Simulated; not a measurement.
# Ni2HfIn, r2SCAN: a self-consistent calculation at fixed positions

Program: an electronic-structure code (development build), plane waves with its own PAW datasets. The cell is a known structure type with other elements put in, at an estimated volume. It was generated, and needn't be a real material.

## Input

Lengths are in Å, energies in eV and positions fractional. Keys for the starting density, mixing and convergence are left out.

```yaml
crystal:
  lattice:
    - [0.0, 3.020428, 3.020428]
    - [3.020428, 0.0, 3.020428]
    - [3.020428, 3.020428, 0.0]
  atoms:
    - { symbol: Ni, position: [0.25, 0.25, 0.25] }
    - { symbol: Ni, position: [0.75, 0.75, 0.75] }
    - { symbol: Hf, position: [0.0, 0.0, 0.0] }
    - { symbol: In, position: [0.5, 0.5, 0.5] }
kpoints:
  mp_grid: { grid: [5, 5, 5], shift: [0.0, 0.0, 0.0] }
magnetization:
  spin_polarized: false
scf:
  occupations: { method: gaussian, width: 0.0464 }
  lower_state_search: "off"
hamiltonian:
  pseudopotentials: { kind: paw }
  xc: r2scan
basis:
  ecutwfc: 500
```

## Result

- Free energy: -33036.8802 eV per cell, -8259.2200 eV per atom (its zero depends on the PAW datasets)
- Energy extrapolated to zero smearing: -33036.8765 eV per cell
- Valence electrons: 75
- k-points at the start of the run: 10
- Spin: not polarised

Electrons near each atom are the smooth valence density's integral over a sphere (radii in Å: Ni 1.38, Hf 1.40, In 1.40). The spheres may overlap, only waves up to 11 Å⁻¹ are summed, and the values aren't ionic charges.

| Atom | Electrons |
|---|---|
| Ni 1 | 18.06 |
| Ni 2 | 18.06 |
| Hf 3 | 24.32 |
| In 4 | 12.04 |

Long-wave Fourier components of the smooth valence density, as its integral over the cell times exp(-iG·r), in electrons:

| h k l | d, Å | Re | Im |
|---|---|---|---|
| 0 0 1 | 3.488 | 10.5 | 0.00 |
| 0 1 0 | 3.488 | 10.5 | 0.00 |
| 1 0 0 | 3.488 | 10.5 | 0.00 |
| 1 1 1 | 3.488 | 10.5 | 0.00 |
| 0 1 1 | 3.020 | -2.34 | 0.00 |
| 1 0 1 | 3.020 | -2.34 | 0.00 |
| 1 1 0 | 3.020 | -2.34 | 0.00 |
| 0 1 -1 | 2.136 | 40.3 | 0.00 |
| 1 0 -1 | 2.136 | 40.3 | 0.00 |
| 1 1 2 | 2.136 | 40.3 | 0.00 |
| 1 -1 0 | 2.136 | 40.3 | 0.00 |
| 1 2 1 | 2.136 | 40.3 | 0.00 |
| 2 1 1 | 2.136 | 40.3 | 0.00 |
| 0 1 2 | 1.821 | 6.68 | 0.00 |

This state isn't known to be the ground state.
